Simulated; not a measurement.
# Pt4Tb2, a composed functional: a self-consistent calculation at fixed positions

Program: an electronic-structure code (development build), plane waves with its own PAW datasets. The cell is strained, with displaced atoms. It was generated, and needn't be a real material.

## Input

Lengths are in Å, energies in eV and positions fractional. Keys for the starting density, mixing and convergence are left out.

```yaml
crystal:
  lattice:
    - [-0.089402, 3.795002, 3.758126]
    - [3.809773, -0.09681, 3.765534]
    - [3.794324, 3.786962, -0.081362]
  atoms:
    - { symbol: Pt, position: [0.584087, 0.647079, 0.63306] }
    - { symbol: Pt, position: [0.123581, 0.663369, 0.605535] }
    - { symbol: Pt, position: [0.646804, 0.583486, 0.060966] }
    - { symbol: Pt, position: [0.710576, 0.067464, 0.614419] }
    - { symbol: Tb, position: [0.020268, 0.001574, 0.967628] }
    - { symbol: Tb, position: [0.189948, 0.236764, 0.297281] }
kpoints:
  mp_grid: { grid: [4, 4, 4], shift: [0.0, 0.0, 0.5] }
magnetization:
  spin_polarized: false
scf:
  occupations: { method: gaussian, width: 0.1198 }
hamiltonian:
  pseudopotentials: { kind: paw }
  xc: { exchange: r2scan, correlation: pbe }
basis:
  ecutwfc: 500
```

## Result

- Free energy: -70042.5823 eV per cell, -11673.7637 eV per atom (its zero depends on the PAW datasets)
- Energy extrapolated to zero smearing: -70042.5641 eV per cell
- Valence electrons: 110
- k-points at the start of the run: 32
- Spin: not polarised

Electrons near each atom are the smooth valence density's integral over a sphere (radii in Å: Pt 1.40, Tb 1.40). The spheres may overlap, only waves up to 11 Å⁻¹ are summed, and the values aren't ionic charges.

| Atom | Electrons |
|---|---|
| Pt 1 | 17.39 |
| Pt 2 | 17.50 |
| Pt 3 | 17.34 |
| Pt 4 | 17.51 |
| Tb 5 | 16.90 |
| Tb 6 | 16.97 |

Long-wave Fourier components of the smooth valence density, as the integral over the cell of the density times exp(-iG·r), in electrons:

| h k l | d, Å | Re | Im |
|---|---|---|---|
| 0 1 0 | 4.467 | 0.61 | 9.97 |
| 1 0 0 | 4.455 | 5.74 | 6.83 |
| 0 0 1 | 4.444 | -8.22 | 12.2 |
| 1 1 1 | 4.319 | -4.19 | -5.23 |
| 0 1 1 | 3.845 | -17.6 | 1.92 |
| 1 0 1 | 3.837 | -8.41 | 1.15 |
| 1 1 0 | 3.801 | 9.87 | -8.29 |
| 1 -1 0 | 2.755 | 23.5 | 7.24 |
| 0 1 -1 | 2.733 | 20.1 | -4.20 |
| 1 0 -1 | 2.730 | 17.6 | 6.82 |
| 1 1 2 | 2.679 | 24.3 | -6.90 |
| 1 2 1 | 2.677 | 17.5 | 5.05 |
| 2 1 1 | 2.669 | 17.2 | 0.46 |
| 1 -1 -1 | 2.341 | 22.2 | 1.96 |

This state isn't known to be the ground state. Spin polarisation was switched off, and a magnetic state may lie much lower.
